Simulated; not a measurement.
# Hf4Si4Pd4, r2SCAN: a self-consistent calculation at fixed positions

Program: an electronic-structure code (development build), plane waves with its own PAW datasets. The cell is strained, with displaced atoms. It was generated, and needn't be a real material.

## Input

Lengths are in Å, energies in eV and positions fractional. Keys for the starting density, mixing and convergence are left out.

```yaml
crystal:
  lattice:
    - [6.637885, 0.043707, -0.116929]
    - [0.025772, 3.689513, -0.085116]
    - [-0.134638, -0.166211, 7.837254]
  atoms:
    - { symbol: Hf, position: [0.025234, 0.248683, 0.19492] }
    - { symbol: Hf, position: [0.468074, 0.754171, 0.69077] }
    - { symbol: Hf, position: [0.526088, 0.245917, 0.313986] }
    - { symbol: Hf, position: [0.980619, 0.734517, 0.807388] }
    - { symbol: Si, position: [0.763908, 0.23005, 0.648576] }
    - { symbol: Si, position: [0.730712, 0.749615, 0.135398] }
    - { symbol: Si, position: [0.266705, 0.236631, 0.871424] }
    - { symbol: Si, position: [0.244038, 0.747525, 0.366712] }
    - { symbol: Pd, position: [0.132044, 0.221985, 0.558321] }
    - { symbol: Pd, position: [0.34416, 0.751428, 0.055335] }
    - { symbol: Pd, position: [0.643227, 0.219825, 0.943183] }
    - { symbol: Pd, position: [0.843213, 0.74369, 0.44894] }
kpoints:
  mp_grid: { grid: [3, 5, 3], shift: [0.5, 0.5, 0.0] }
magnetization:
  spin_polarized: false
scf:
  occupations: { method: fermi_dirac }
  lower_state_search: "off"
hamiltonian:
  pseudopotentials: { kind: paw }
  xc: r2scan
basis:
  ecutwfc: 500
```

## Result

- Free energy: -93441.8520 eV per cell, -7786.8210 eV per atom (its zero depends on the PAW datasets)
- Energy extrapolated to zero smearing: -93441.8148 eV per cell
- Valence electrons: 192
- k-points at the start of the run: 23
- Spin: not polarised

Electrons near each atom are the smooth valence density's integral over a sphere (radii in Å: Hf 1.40, Si 1.40, Pd 1.40). The spheres may overlap, only waves up to 11 Å⁻¹ are summed, and the values aren't ionic charges.

| Atom | Electrons |
|---|---|
| Hf 1 | 23.99 |
| Hf 2 | 24.00 |
| Hf 3 | 24.01 |
| Hf 4 | 24.06 |
| Si 5 | 3.91 |
| Si 6 | 3.83 |
| Si 7 | 3.95 |
| Si 8 | 3.83 |
| Pd 9 | 17.64 |
| Pd 10 | 17.69 |
| Pd 11 | 17.68 |
| Pd 12 | 17.61 |

Long-wave Fourier components of the smooth valence density, as the integral over the cell of the density times exp(-iG·r), in electrons:

| h k l | d, Å | Re | Im |
|---|---|---|---|
| 0 0 1 | 7.828 | -1.34 | 1.13 |
| 1 0 0 | 6.635 | 0.81 | -0.92 |
| 1 0 -1 | 5.149 | -4.54 | -2.90 |
| 1 0 1 | 4.978 | -2.52 | -1.55 |
| 0 0 2 | 3.914 | -18.2 | 0.64 |
| 0 1 0 | 3.687 | 4.10 | 0.38 |
| 1 0 -2 | 3.423 | 26.8 | 4.37 |
| 0 1 -1 | 3.393 | 47.7 | 0.24 |
| 1 0 2 | 3.321 | -29.2 | -0.87 |
| 2 0 0 | 3.317 | 50.8 | -1.50 |
| 0 1 1 | 3.280 | -47.5 | 0.66 |
| 1 1 0 | 3.240 | -0.86 | -1.14 |
| 1 -1 0 | 3.206 | -4.87 | 0.23 |
| 2 0 -1 | 3.093 | 3.78 | -2.25 |

This state isn't known to be the ground state.
